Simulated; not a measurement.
# Ga3Zr2Sn, r2SCAN: a self-consistent calculation at fixed positions

Program: an electronic-structure code (development build), plane waves with its own PAW datasets. The cell is a crystal's, with a point defect. It was generated, and needn't be a real material.

## Input

Lengths are in Å, energies in eV and positions fractional. Keys for the starting density, mixing and convergence are left out.

```yaml
crystal:
  lattice:
    - [3.964971, -0.022488, -0.020042]
    - [2.026921, -7.971302, -0.051903]
    - [0.01989, -0.021035, -3.980978]
  atoms:
    - { symbol: Ga, position: [0.767263, 0.491019, 0.757344] }
    - { symbol: Ga, position: [0.262328, 0.499681, 0.255649] }
    - { symbol: Zr, position: [0.116356, 0.7923, 0.759477] }
    - { symbol: Zr, position: [0.890071, 0.208015, 0.249111] }
    - { symbol: Sn, position: [0.4475, 0.122651, 0.742034] }
    - { symbol: Ga, position: [0.559535, 0.882888, 0.255606] }
kpoints:
  mp_grid: { grid: [5, 3, 5], shift: [0.5, 0.5, 0.5] }
magnetization:
  spin_polarized: false
scf:
  occupations: { method: gaussian, width: 0.1013 }
  lower_state_search: "off"
hamiltonian:
  pseudopotentials: { kind: paw }
  xc: r2scan
basis:
  ecutwfc: 500
```

## Result

- Free energy: -25801.8316 eV per cell, -4300.3053 eV per atom (its zero depends on the PAW datasets)
- Energy extrapolated to zero smearing: -25801.8273 eV per cell
- Valence electrons: 77
- k-points at the start of the run: 38
- Spin: not polarised

Electrons near each atom are the smooth valence density's integral over a sphere (radii in Å: Ga 1.40, Zr 1.40, Sn 1.40). The spheres may overlap, only waves up to 11 Å⁻¹ are summed, and the values aren't ionic charges.

| Atom | Electrons |
|---|---|
| Ga 1 | 11.91 |
| Ga 2 | 11.92 |
| Zr 3 | 9.79 |
| Zr 4 | 9.97 |
| Sn 5 | 12.50 |
| Ga 6 | 12.15 |

Long-wave Fourier components of the smooth valence density, as its integral over the cell times exp(-iG·r), in electrons:

| h k l | d, Å | Re | Im |
|---|---|---|---|
| 0 1 0 | 7.959 | -0.62 | -1.41 |
| 0 0 1 | 3.981 | -0.25 | -0.47 |
| 0 2 0 | 3.980 | 8.57 | 1.54 |
| 1 1 0 | 3.857 | -5.79 | 0.25 |
| 1 0 0 | 3.837 | -7.15 | 0.35 |
| 0 1 1 | 3.575 | -0.38 | -0.20 |
| 0 1 -1 | 3.545 | -0.83 | 1.07 |
| 1 2 0 | 3.193 | -12.1 | -0.24 |
| 1 -1 0 | 3.159 | -14.1 | 0.99 |
| 0 2 1 | 2.829 | 9.80 | -0.38 |
| 0 2 -1 | 2.800 | -10.3 | 0.94 |
| 1 1 1 | 2.787 | 5.97 | -0.40 |
| 1 0 1 | 2.772 | -3.81 | 2.87 |
| 1 1 -1 | 2.753 | -4.27 | -0.85 |

This state isn't known to be the ground state.
